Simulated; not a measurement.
# CaPb3, PBE: a self-consistent calculation at fixed positions

Program: an electronic-structure code (development build), plane waves with its own PAW datasets. The cell matches entry 5910096 of the Crystallography Open Database, at 1.038 times its volume per atom.

## Input

Lengths are in Å, energies in eV and positions fractional. Keys for the starting density, mixing and convergence are left out.

```yaml
crystal:
  lattice:
    - [4.952459, 0.0, 0.0]
    - [0.0, 4.952459, 0.0]
    - [0.0, 0.0, 4.952459]
  atoms:
    - { symbol: Ca, position: [0.0, 0.0, 0.0] }
    - { symbol: Pb, position: [0.0, 0.5, 0.5] }
    - { symbol: Pb, position: [0.5, 0.0, 0.5] }
    - { symbol: Pb, position: [0.5, 0.5, 0.0] }
kpoints:
  mp_grid: { grid: [4, 4, 4], shift: [0.0, 0.0, 0.0] }
magnetization:
  spin_polarized: false
scf:
  occupations: { method: fermi_dirac }
  lower_state_search: "off"
hamiltonian:
  pseudopotentials: { kind: paw }
  xc: pbe
basis:
  ecutwfc: 420
```

## Result

- Free energy: -37537.3524 eV per cell, -9384.3381 eV per atom (its zero depends on the PAW datasets)
- Energy extrapolated to zero smearing: -37537.3137 eV per cell
- Valence electrons: 52
- k-points at the start of the run: 10
- Spin: not polarised

Electrons near each atom are the smooth valence density's integral over a sphere (radii in Å: Ca 1.40, Pb 1.40). The spheres may overlap, only waves up to 11 Å⁻¹ are summed, and the values aren't ionic charges.

| Atom | Electrons |
|---|---|
| Ca 1 | 8.39 |
| Pb 2 | 12.00 |
| Pb 3 | 12.00 |
| Pb 4 | 12.00 |

Long-wave Fourier components of the smooth valence density, as its integral over the cell times exp(-iG·r), in electrons:

| h k l | d, Å | Re | Im |
|---|---|---|---|
| 0 0 1 | 4.952 | -3.17 | 0.00 |
| 0 1 0 | 4.952 | -3.17 | 0.00 |
| 1 0 0 | 4.952 | -3.17 | 0.00 |
| 0 1 1 | 3.502 | -2.42 | 0.00 |
| 0 1 -1 | 3.502 | -2.42 | 0.00 |
| 1 0 1 | 3.502 | -2.42 | 0.00 |
| 1 0 -1 | 3.502 | -2.42 | 0.00 |
| 1 1 0 | 3.502 | -2.42 | 0.00 |
| 1 -1 0 | 3.502 | -2.42 | 0.00 |
| 1 1 1 | 2.859 | 26.5 | 0.00 |
| 1 1 -1 | 2.859 | 26.5 | 0.00 |
| 1 -1 1 | 2.859 | 26.5 | 0.00 |
| 1 -1 -1 | 2.859 | 26.5 | 0.00 |
| 0 0 2 | 2.476 | 22.5 | 0.00 |

This state isn't known to be the ground state.
